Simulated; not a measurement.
# Ge2Cu4Mg2Se8, PBE: a self-consistent calculation at fixed positions

Program: an electronic-structure code (development build), plane waves with its own PAW datasets. The cell is a known structure type with other elements put in, then strained and with its atoms displaced. It was generated, and needn't be a real material.

## Input

Lengths are in Å, energies in eV and positions fractional. Keys for the starting density, mixing and convergence are left out.

```yaml
crystal:
  lattice:
    - [7.959639, 0.046026, 0.129115]
    - [0.039336, 6.803457, 0.083932]
    - [0.105639, 0.08035, 6.405958]
  atoms:
    - { symbol: Ge, position: [0.000851, 0.332454, 0.001893] }
    - { symbol: Ge, position: [0.499111, 0.679318, 0.50785] }
    - { symbol: Cu, position: [0.250224, 0.183389, 0.491175] }
    - { symbol: Cu, position: [0.238214, 0.820911, 0.994811] }
    - { symbol: Cu, position: [0.745794, 0.174332, 0.49482] }
    - { symbol: Cu, position: [0.751397, 0.814868, 0.989008] }
    - { symbol: Mg, position: [0.999687, 0.654456, 0.512181] }
    - { symbol: Mg, position: [0.497736, 0.346948, 0.005345] }
    - { symbol: Se, position: [0.226035, 0.162667, 0.123954] }
    - { symbol: Se, position: [0.269899, 0.841133, 0.618788] }
    - { symbol: Se, position: [0.763307, 0.162142, 0.123472] }
    - { symbol: Se, position: [0.732697, 0.835297, 0.628541] }
    - { symbol: Se, position: [0.000322, 0.305946, 0.64858] }
    - { symbol: Se, position: [0.500077, 0.698663, 0.14266] }
    - { symbol: Se, position: [0.000386, 0.646329, 0.101063] }
    - { symbol: Se, position: [0.499108, 0.355138, 0.615583] }
kpoints:
  mp_grid: { grid: [3, 3, 3], shift: [0.0, 0.0, 0.5] }
magnetization:
  spin_polarized: false
scf:
  occupations: { method: fermi_dirac }
  lower_state_search: "off"
hamiltonian:
  pseudopotentials: { kind: paw }
  xc: pbe
basis:
  ecutwfc: 420
```

## Result

- Free energy: -82697.4879 eV per cell, -5168.5930 eV per atom (its zero depends on the PAW datasets)
- Energy extrapolated to zero smearing: -82697.4872 eV per cell
- Valence electrons: 252
- k-points at the start of the run: 14
- Spin: not polarised

Electrons near each atom are the smooth valence density's integral over a sphere (radii in Å: Ge 1.40, Cu 1.40, Mg 1.40, Se 1.40). The spheres may overlap, only waves up to 11 Å⁻¹ are summed, and the values aren't ionic charges.

| Atom | Electrons |
|---|---|
| Ge 1 | 13.42 |
| Ge 2 | 13.37 |
| Cu 3 | 18.62 |
| Cu 4 | 18.63 |
| Cu 5 | 18.58 |
| Cu 6 | 18.69 |
| Mg 7 | 9.02 |
| Mg 8 | 9.04 |
| Se 9 | 15.24 |
| Se 10 | 15.28 |
| Se 11 | 15.20 |
| Se 12 | 15.25 |
| Se 13 | 15.28 |
| Se 14 | 15.25 |
| Se 15 | 15.31 |
| Se 16 | 15.25 |

Long-wave Fourier components of the smooth valence density, as its integral over the cell times exp(-iG·r), in electrons:

| h k l | d, Å | Re | Im |
|---|---|---|---|
| 1 0 0 | 7.956 | 0.99 | -0.19 |
| 0 1 0 | 6.802 | 11.4 | 0.93 |
| 0 0 1 | 6.402 | 1.30 | 2.43 |
| 1 1 0 | 5.198 | -1.74 | -15.0 |
| 1 -1 0 | 5.142 | 0.52 | 15.3 |
| 1 0 1 | 5.069 | 16.4 | 0.87 |
| 1 0 -1 | 4.910 | 19.2 | 0.32 |
| 0 1 1 | 4.720 | -4.67 | 24.9 |
| 0 1 -1 | 4.606 | 1.01 | 27.5 |
| 1 1 1 | 4.117 | -6.14 | 0.41 |
| 1 -1 1 | 4.014 | -4.76 | -0.42 |
| 1 -1 -1 | 4.004 | -4.99 | -3.69 |
| 2 0 0 | 3.978 | -25.6 | -3.88 |
| 1 1 -1 | 3.959 | -4.43 | 0.90 |

This state isn't known to be the ground state.
